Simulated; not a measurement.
# Sb2U2, r2SCAN +U: a self-consistent calculation at fixed positions

Program: an electronic-structure code (development build), plane waves with its own PAW datasets. The cell matches entry 1539254 of the Crystallography Open Database, at 1.015 times its volume per atom.

## Input

Lengths are in Å, energies in eV and positions fractional. Keys for the starting density, mixing and convergence are left out.

```yaml
crystal:
  lattice:
    - [3.10306276, 6.20612551, 3.10306276]
    - [3.10306276, 0.0, 3.10306276]
    - [-3.10306276, 0.0, 3.10306276]
  atoms:
    - { symbol: Sb, position: [0.0, 0.0, 0.0] }
    - { symbol: Sb, position: [0.5, 0.0, 0.5] }
    - { symbol: U, position: [0.0, 0.5, 0.5], spin: 2.0 }
    - { symbol: U, position: [0.5, 0.5, 0.0], spin: 2.0 }
kpoints:
  mp_grid: { grid: [3, 5, 4], shift: [0.5, 0.0, 0.5] }
magnetization:
  spin_polarized: true
scf:
  occupations: { method: fermi_dirac }
hamiltonian:
  pseudopotentials: { kind: paw }
  xc: r2scan
  hubbard:
    projectors: all-electron-ortho-atomic
    sites: [{ species: U, l: f, u_eff: 2.18 }]
basis:
  ecutwfc: 500
```

## Result

- Free energy: -41198.3924 eV per cell, -10299.5981 eV per atom (its zero depends on the PAW datasets)
- Energy extrapolated to zero smearing: -41198.3838 eV per cell
- Valence electrons: 58
- k-points at the start of the run: 30 (the crystal's symmetry wasn't imposed)
- Spin: collinear
- Total spin moment of the cell: about 5.9 μB

Electrons near each atom are the smooth valence density's integral over a sphere (radii in Å: Sb 1.40, U 1.40). The spheres may overlap, only waves up to 11 Å⁻¹ are summed, and the values aren't ionic charges. The spin moments are the program's own, from other spheres that don't overlap.

| Atom | Electrons | Spin moment, μB |
|---|---|---|
| Sb 1 | 13.43 | -0.10 |
| Sb 2 | 13.43 | -0.10 |
| U 3 | 10.92 | 2.72 |
| U 4 | 10.92 | 2.72 |

Long-wave Fourier components of the smooth valence density, as the integral over the cell of the density times exp(-iG·r), in electrons:

| h k l | d, Å | Re | Im |
|---|---|---|---|
| 0 1 0 | 3.583 | 6.29 | 0.00 |
| 1 0 1 | 3.583 | 6.35 | 0.00 |
| 1 0 -1 | 3.583 | 6.29 | 0.00 |
| 2 1 0 | 3.583 | 6.30 | 0.00 |
| 1 1 1 | 3.103 | 30.1 | 0.00 |
| 1 1 -1 | 3.103 | 30.0 | 0.00 |
| 2 0 0 | 3.103 | 30.1 | 0.00 |
| 2 2 0 | 2.194 | 18.7 | 0.00 |
| 0 0 2 | 2.194 | 18.7 | 0.00 |
| 1 -1 1 | 2.194 | 18.7 | 0.00 |
| 1 -1 -1 | 2.194 | 18.8 | 0.00 |
| 3 1 1 | 2.194 | 18.7 | 0.00 |
| 3 1 -1 | 2.194 | 18.8 | 0.00 |
| 0 1 -2 | 1.871 | 7.14 | 0.00 |

This state isn't known to be the ground state. An open f shell has many self-consistent states, and a run often ends in a higher one.
